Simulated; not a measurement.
# Bi2S2, PBE: a self-consistent calculation at fixed positions

Program: an electronic-structure code (development build), plane waves with its own PAW datasets. The cell is a known structure type with other elements put in, then strained and with its atoms displaced. It was generated, and needn't be a real material.

## Input

Lengths are in Å, energies in eV and positions fractional. Keys for the starting density, mixing and convergence are left out.

```yaml
crystal:
  lattice:
    - [2.108512, 3.521158, -0.123529]
    - [-2.287984, 3.624776, -0.037648]
    - [-0.14053, -0.15227, 6.851751]
  atoms:
    - { symbol: Bi, position: [0.305511, 0.358279, 0.993892] }
    - { symbol: Bi, position: [0.654411, 0.641217, 0.489318] }
    - { symbol: S, position: [0.358254, 0.291474, 0.340074] }
    - { symbol: S, position: [0.681324, 0.676903, 0.870672] }
kpoints:
  mp_grid: { grid: [5, 5, 3], shift: [0.5, 0.0, 0.5] }
magnetization:
  spin_polarized: false
scf:
  occupations: { method: fermi_dirac }
  lower_state_search: "off"
hamiltonian:
  pseudopotentials: { kind: paw }
  xc: pbe
basis:
  ecutwfc: 420
```

## Result

- Free energy: -26594.7030 eV per cell, -6648.6757 eV per atom (its zero depends on the PAW datasets)
- Energy extrapolated to zero smearing: -26594.6442 eV per cell
- Valence electrons: 42
- k-points at the start of the run: 38
- Spin: not polarised

Electrons near each atom are the smooth valence density's integral over a sphere (radii in Å: Bi 1.40, S 1.32). The spheres may overlap, only waves up to 11 Å⁻¹ are summed, and the values aren't ionic charges.

| Atom | Electrons |
|---|---|
| Bi 1 | 12.99 |
| Bi 2 | 12.84 |
| S 3 | 5.52 |
| S 4 | 5.49 |

Long-wave Fourier components of the smooth valence density, as its integral over the cell times exp(-iG·r), in electrons:

| h k l | d, Å | Re | Im |
|---|---|---|---|
| 0 0 1 | 6.842 | 0.77 | -0.96 |
| 0 1 0 | 3.825 | -14.8 | -0.23 |
| 1 0 0 | 3.658 | -12.1 | -0.63 |
| 1 1 0 | 3.567 | -11.5 | -0.86 |
| 0 0 2 | 3.421 | 16.2 | 8.00 |
| 0 1 1 | 3.355 | -4.38 | -10.2 |
| 0 1 -1 | 3.322 | 3.28 | -9.82 |
| 1 0 -1 | 3.307 | 5.23 | -13.0 |
| 1 1 -1 | 3.225 | -5.23 | 12.4 |
| 1 0 1 | 3.150 | -1.10 | -10.7 |
| 1 1 1 | 3.105 | 0.47 | 12.2 |
| 1 0 -2 | 2.575 | -4.72 | 2.32 |
| 0 1 2 | 2.565 | -8.24 | -1.50 |
| 0 1 -2 | 2.535 | -7.58 | 2.82 |

This state isn't known to be the ground state.
